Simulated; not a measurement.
# Cr4O6, a composed functional: a self-consistent calculation at fixed positions

Program: an electronic-structure code (development build), plane waves with its own PAW datasets. The cell is strained, with displaced atoms. It was generated, and needn't be a real material.

## Input

Lengths are in Å, energies in eV and positions fractional. Keys for the starting density, mixing and convergence are left out.

```yaml
crystal:
  lattice:
    - [5.34106622, -0.05213074, -0.03043656]
    - [3.02080283, 4.45255438, -0.00053047]
    - [3.02472345, 1.61974055, 4.09363271]
  atoms:
    - { symbol: Cr, position: [0.09710943, 0.08988643, 0.10313615], spin: 3.0 }
    - { symbol: Cr, position: [0.39083994, 0.38838092, 0.40553197], spin: -3.0 }
    - { symbol: Cr, position: [0.90865269, 0.87945626, 0.91001759], spin: 3.0 }
    - { symbol: Cr, position: [0.62703466, 0.59917882, 0.58913531], spin: -3.0 }
    - { symbol: O, position: [0.6648828, 0.85156906, 0.2285305] }
    - { symbol: O, position: [0.28615867, 0.71369091, 0.76204759] }
    - { symbol: O, position: [0.79351211, 0.22644945, 0.70556818] }
    - { symbol: O, position: [0.30154513, 0.22552498, 0.71892208] }
    - { symbol: O, position: [0.75493888, 0.291823, 0.24373085] }
    - { symbol: O, position: [0.19037007, 0.73352401, 0.30829204] }
kpoints:
  mp_grid: { grid: [4, 4, 5], shift: [0.5, 0.0, 0.5] }
magnetization:
  spin_polarized: true
scf:
  occupations: { method: fermi_dirac, width: 0.0509 }
hamiltonian:
  pseudopotentials: { kind: paw }
  xc: { exchange: r2scan, correlation: pbe }
basis:
  ecutwfc: 500
```

## Result

- Free energy: -16918.4537 eV per cell, -1691.8454 eV per atom (its zero depends on the PAW datasets)
- Energy extrapolated to zero smearing: -16918.4404 eV per cell
- Valence electrons: 92
- k-points at the start of the run: 40
- Spin: collinear
- Total spin moment of the cell: about -1.0 μB

Electrons near each atom are the smooth valence density's integral over a sphere (radii in Å: Cr 1.40, O 0.95). The spheres may overlap, only waves up to 11 Å⁻¹ are summed, and the values aren't ionic charges. The spin moments are the program's own, from other spheres that don't overlap.

| Atom | Electrons | Spin moment, μB |
|---|---|---|
| Cr 1 | 17.51 | -0.95 |
| Cr 2 | 19.40 | 0.40 |
| Cr 3 | 18.24 | 0.89 |
| Cr 4 | 17.86 | -1.03 |
| O 5 | 6.47 | -0.01 |
| O 6 | 6.44 | -0.01 |
| O 7 | 6.37 | 0.01 |
| O 8 | 6.89 | -0.01 |
| O 9 | 6.38 | 0.00 |
| O 10 | 6.45 | 0.01 |

Long-wave Fourier components of the smooth valence density, as its integral over the cell times exp(-iG·r), in electrons:

| h k l | d, Å | Re | Im |
|---|---|---|---|
| 1 1 1 | 4.502 | 1.43 | -0.04 |
| 1 0 0 | 4.157 | 0.11 | 0.47 |
| 0 1 0 | 4.153 | 1.59 | 0.12 |
| 0 0 1 | 4.105 | -3.36 | -0.98 |
| 0 1 1 | 3.695 | 21.7 | 1.09 |
| 1 0 1 | 3.641 | 21.4 | 0.32 |
| 1 1 0 | 3.631 | 19.3 | 2.01 |
| 1 2 1 | 2.680 | -36.2 | 2.76 |
| 2 1 1 | 2.661 | -36.1 | -4.24 |
| 1 1 2 | 2.658 | -35.5 | 2.25 |
| 1 -1 0 | 2.533 | 23.4 | -0.15 |
| 1 0 -1 | 2.508 | 24.4 | 1.09 |
| 0 1 -1 | 2.489 | 26.3 | 4.29 |
| 1 2 2 | 2.311 | 2.43 | -1.63 |

This state isn't known to be the ground state.
